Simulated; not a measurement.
# Er4S4, PBE: a self-consistent calculation at fixed positions

Program: an electronic-structure code (development build), plane waves with its own PAW datasets. The cell is disordered. It was generated, and needn't be a real material.

## Input

Lengths are in Å, energies in eV and positions fractional. Keys for the starting density, mixing and convergence are left out.

```yaml
crystal:
  lattice:
    - [4.604862, -0.092104, 0.473394]
    - [1.122456, 6.819271, -0.022836]
    - [-0.428832, -0.236741, 5.754049]
  atoms:
    - { symbol: Er, position: [0.674241, 0.787017, 0.414614] }
    - { symbol: Er, position: [0.555539, 0.380705, 0.142626] }
    - { symbol: Er, position: [0.170781, 0.874435, 0.839774] }
    - { symbol: Er, position: [0.106593, 0.111263, 0.358148] }
    - { symbol: S, position: [0.131683, 0.499867, 0.490115] }
    - { symbol: S, position: [0.960345, 0.327768, 0.774099] }
    - { symbol: S, position: [0.566818, 0.142649, 0.677763] }
    - { symbol: S, position: [0.527232, 0.512088, 0.704755] }
kpoints:
  mp_grid: { grid: [4, 3, 3], shift: [0.0, 0.5, 0.0] }
magnetization:
  spin_polarized: false
scf:
  occupations: { method: fermi_dirac }
  lower_state_search: "off"
hamiltonian:
  pseudopotentials: { kind: paw }
  xc: pbe
basis:
  ecutwfc: 420
```

## Result

- Free energy: -51955.7515 eV per cell, -6494.4689 eV per atom (its zero depends on the PAW datasets)
- Energy extrapolated to zero smearing: -51954.7114 eV per cell
- Valence electrons: 112
- k-points at the start of the run: 19
- Spin: not polarised

Electrons near each atom are the smooth valence density's integral over a sphere (radii in Å: Er 1.40, S 1.32). The spheres may overlap, only waves up to 11 Å⁻¹ are summed, and the values aren't ionic charges.

| Atom | Electrons |
|---|---|
| Er 1 | 20.11 |
| Er 2 | 20.07 |
| Er 3 | 19.99 |
| Er 4 | 20.16 |
| S 5 | 5.54 |
| S 6 | 5.52 |
| S 7 | 5.38 |
| S 8 | 5.58 |

Long-wave Fourier components of the smooth valence density, as its integral over the cell times exp(-iG·r), in electrons:

| h k l | d, Å | Re | Im |
|---|---|---|---|
| 0 1 0 | 6.829 | 9.92 | -1.01 |
| 0 0 1 | 5.762 | -13.9 | -10.1 |
| 1 0 0 | 4.580 | -3.61 | -4.47 |
| 0 1 -1 | 4.541 | 4.20 | -12.6 |
| 0 1 1 | 4.278 | -23.3 | -2.89 |
| 1 1 0 | 4.085 | 18.2 | -17.2 |
| 1 0 1 | 3.652 | 6.57 | 1.00 |
| 1 -1 0 | 3.574 | 26.8 | -15.6 |
| 1 0 -1 | 3.522 | -19.3 | -17.5 |
| 0 2 0 | 3.414 | -6.41 | 21.9 |
| 1 1 -1 | 3.337 | 33.5 | 2.21 |
| 1 1 1 | 3.328 | 25.3 | 18.7 |
| 1 -1 1 | 3.123 | -8.88 | -53.1 |
| 0 2 -1 | 3.019 | 15.2 | 17.8 |

This state isn't known to be the ground state.
